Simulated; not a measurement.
# HgO2, r2SCAN: a self-consistent calculation at fixed positions

Program: an electronic-structure code (development build), plane waves with its own PAW datasets. The cell matches entry 1541145 of the Crystallography Open Database, at 1.006 times its volume per atom.

## Input

Lengths are in Å, energies in eV and positions fractional. Keys for the starting density, mixing and convergence are left out.

```yaml
crystal:
  lattice:
    - [2.23966963, 2.73518062, 0.0]
    - [2.23966963, -2.73518062, 0.0]
    - [1.11602704, 0.0, -3.34513512]
  atoms:
    - { symbol: Hg, position: [0.0, 0.0, 0.0] }
    - { symbol: O, position: [0.476, 0.476, 0.72] }
    - { symbol: O, position: [0.524, 0.524, 0.28] }
kpoints:
  mp_grid: { grid: [5, 5, 5], shift: [0.5, 0.5, 0.5] }
magnetization:
  spin_polarized: false
scf:
  occupations: { method: methfessel_paxton, width: 0.1828 }
  lower_state_search: "off"
hamiltonian:
  pseudopotentials: { kind: paw }
  xc: r2scan
basis:
  ecutwfc: 500
```

## Result

- Free energy: -14959.1906 eV per cell, -4986.3969 eV per atom (its zero depends on the PAW datasets)
- Energy extrapolated to zero smearing: -14959.1906 eV per cell
- Valence electrons: 32
- k-points at the start of the run: 39
- Spin: not polarised

Electrons near each atom are the smooth valence density's integral over a sphere (radii in Å: Hg 1.40, O 0.95). The spheres may overlap, only waves up to 11 Å⁻¹ are summed, and the values aren't ionic charges.

| Atom | Electrons |
|---|---|
| Hg 1 | 18.63 |
| O 2 | 5.64 |
| O 3 | 5.64 |

Long-wave Fourier components of the smooth valence density, as the integral over the cell of the density times exp(-iG·r), in electrons:

| h k l | d, Å | Re | Im |
|---|---|---|---|
| 1 0 0 | 3.356 | 4.36 | 0.00 |
| 0 1 0 | 3.356 | 4.36 | 0.00 |
| 0 0 1 | 3.345 | 11.9 | 0.00 |
| 1 0 1 | 2.736 | 14.1 | 0.00 |
| 0 1 1 | 2.736 | 14.1 | 0.00 |
| 1 -1 0 | 2.735 | 19.4 | 0.00 |
| 1 1 0 | 2.124 | 14.8 | 0.00 |
| 1 1 1 | 2.123 | 5.72 | 0.00 |
| 0 1 -1 | 2.119 | 8.77 | 0.00 |
| 1 0 -1 | 2.119 | 8.77 | 0.00 |
| 1 -1 1 | 2.118 | 7.43 | 0.00 |
| 1 -1 -1 | 2.118 | 7.43 | 0.00 |
| 2 0 0 | 1.678 | 9.82 | 0.00 |
| 0 2 0 | 1.678 | 9.82 | 0.00 |

This state isn't known to be the ground state.
